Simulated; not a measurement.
# SrCl3, a composed functional: a self-consistent calculation at fixed positions

Program: an electronic-structure code (development build), plane waves with its own PAW datasets. The system is an isolated atom, molecule or cluster in a periodic box.

## Input

Lengths are in Å, energies in eV and positions fractional. Keys for the starting density, mixing and convergence are left out.

```yaml
crystal:
  lattice:
    - [14.220055, 0.0, 0.0]
    - [0.0, 14.220055, 0.0]
    - [0.0, 0.0, 14.220055]
  atoms:
    - { symbol: Sr, position: [0.5, 0.5, 0.5] }
    - { symbol: Cl, position: [0.681411319, 0.5, 0.57452682] }
    - { symbol: Cl, position: [0.40929434, 0.657106811, 0.57452682] }
    - { symbol: Cl, position: [0.40929434, 0.342893189, 0.57452682] }
kpoints:
  mp_grid: { grid: [1, 1, 1], shift: [0.0, 0.0, 0.0] }
magnetization:
  spin_polarized: false
scf:
  occupations: { method: gaussian, width: 0.0115 }
  lower_state_search: "off"
hamiltonian:
  pseudopotentials: { kind: paw }
  xc: { exchange: pbe, correlation: none }
total_charge: 1
basis:
  ecutwfc: 420
```

## Result

- Free energy: -6674.9771 eV per cell, -1668.7443 eV per atom (its zero depends on the PAW datasets)
- Energy extrapolated to zero smearing: -6674.9688 eV per cell
- Valence electrons: 30
- k-points at the start of the run: 1
- Spin: not polarised

Electrons near each atom are the smooth valence density's integral over a sphere (radii in Å: Sr 1.40, Cl 1.28). The spheres may overlap, only waves up to 11 Å⁻¹ are summed, and the values aren't ionic charges.

| Atom | Electrons |
|---|---|
| Sr 1 | 7.95 |
| Cl 2 | 5.91 |
| Cl 3 | 5.91 |
| Cl 4 | 5.91 |

Long-wave Fourier components of the smooth valence density, as its integral over the cell times exp(-iG·r), in electrons:

| h k l | d, Å | Re | Im |
|---|---|---|---|
| 0 0 1 | 14.220 | -26.9 | 9.29 |
| 0 1 0 | 14.220 | -22.9 | 0.00 |
| 1 0 0 | 14.220 | -22.9 | -1.15 |
| 0 1 1 | 10.055 | 20.7 | -6.35 |
| 0 1 -1 | 10.055 | 20.7 | 6.35 |
| 1 0 1 | 10.055 | 21.2 | -5.35 |
| 1 0 -1 | 10.055 | 20.2 | 7.34 |
| 1 1 0 | 10.055 | 17.2 | -2.05 |
| 1 -1 0 | 10.055 | 17.2 | -2.05 |
| 1 1 1 | 8.210 | -14.9 | 5.75 |
| 1 1 -1 | 8.210 | -16.7 | -2.21 |
| 1 -1 1 | 8.210 | -14.9 | 5.75 |
| 1 -1 -1 | 8.210 | -16.7 | -2.21 |
| 0 0 2 | 7.110 | 18.9 | -15.0 |

This state isn't known to be the ground state.
